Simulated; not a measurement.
# Ho2Te4, r2SCAN: a self-consistent calculation at fixed positions

Program: an electronic-structure code (development build), plane waves with its own PAW datasets. The cell is a known structure type with other elements put in, at an estimated volume. It was generated, and needn't be a real material.

## Input

Lengths are in Å, energies in eV and positions fractional. Keys for the starting density, mixing and convergence are left out.

```yaml
crystal:
  lattice:
    - [4.36088575, 7.55327086, 0.0]
    - [-2.18044288, 3.77663543, 0.0]
    - [0.0, 0.0, 5.09300607]
  atoms:
    - { symbol: Ho, position: [0.0, 0.0, 0.0], spin: 4.0 }
    - { symbol: Ho, position: [0.5, 0.0, 0.0], spin: -4.0 }
    - { symbol: Te, position: [0.16665, 0.3334, 0.5] }
    - { symbol: Te, position: [0.66665, 0.3334, 0.5] }
    - { symbol: Te, position: [0.3333, 0.6667, 0.5] }
    - { symbol: Te, position: [0.8333, 0.6667, 0.5] }
kpoints:
  mp_grid: { grid: [3, 5, 4], shift: [0.0, 0.5, 0.0] }
magnetization:
  spin_polarized: true
scf:
  occupations: { method: fermi_dirac }
hamiltonian:
  pseudopotentials: { kind: paw }
  xc: r2scan
basis:
  ecutwfc: 500
```

## Result

- Free energy: -50637.2656 eV per cell, -8439.5443 eV per atom (its zero depends on the PAW datasets)
- Energy extrapolated to zero smearing: -50637.1506 eV per cell
- Valence electrons: 106
- k-points at the start of the run: 31 (the crystal's symmetry wasn't imposed)
- Spin: collinear
- Total spin moment of the cell: about 0.0 μB

Electrons near each atom are the smooth valence density's integral over a sphere (radii in Å: Ho 1.40, Te 1.40). The spheres may overlap, only waves up to 11 Å⁻¹ are summed, and the values aren't ionic charges. The spin moments are the program's own, from other spheres that don't overlap.

| Atom | Electrons | Spin moment, μB |
|---|---|---|
| Ho 1 | 18.83 | 3.25 |
| Ho 2 | 18.83 | -3.25 |
| Te 3 | 14.58 | 0.00 |
| Te 4 | 14.58 | 0.00 |
| Te 5 | 14.58 | 0.00 |
| Te 6 | 14.58 | 0.00 |

Long-wave Fourier components of the smooth valence density, as the integral over the cell of the density times exp(-iG·r), in electrons:

| h k l | d, Å | Re | Im |
|---|---|---|---|
| 0 0 1 | 5.093 | -16.9 | 0.00 |
| 0 1 0 | 3.777 | 8.58 | 0.01 |
| 2 0 0 | 3.777 | 8.55 | -0.01 |
| 2 1 0 | 3.777 | 8.58 | 0.00 |
| 0 1 1 | 3.034 | 46.2 | -0.01 |
| 0 1 -1 | 3.034 | 46.2 | -0.01 |
| 2 0 1 | 3.034 | 46.2 | 0.01 |
| 2 0 -1 | 3.034 | 46.2 | 0.01 |
| 2 1 1 | 3.034 | 46.2 | 0.00 |
| 2 1 -1 | 3.034 | 46.2 | 0.00 |
| 0 0 2 | 2.546 | 56.0 | 0.00 |
| 2 -1 0 | 2.180 | 48.0 | 0.02 |
| 2 2 0 | 2.180 | 48.0 | -0.01 |
| 4 1 0 | 2.180 | 48.0 | 0.01 |

This state isn't known to be the ground state. An open f shell has many self-consistent states, and a run often ends in a higher one.
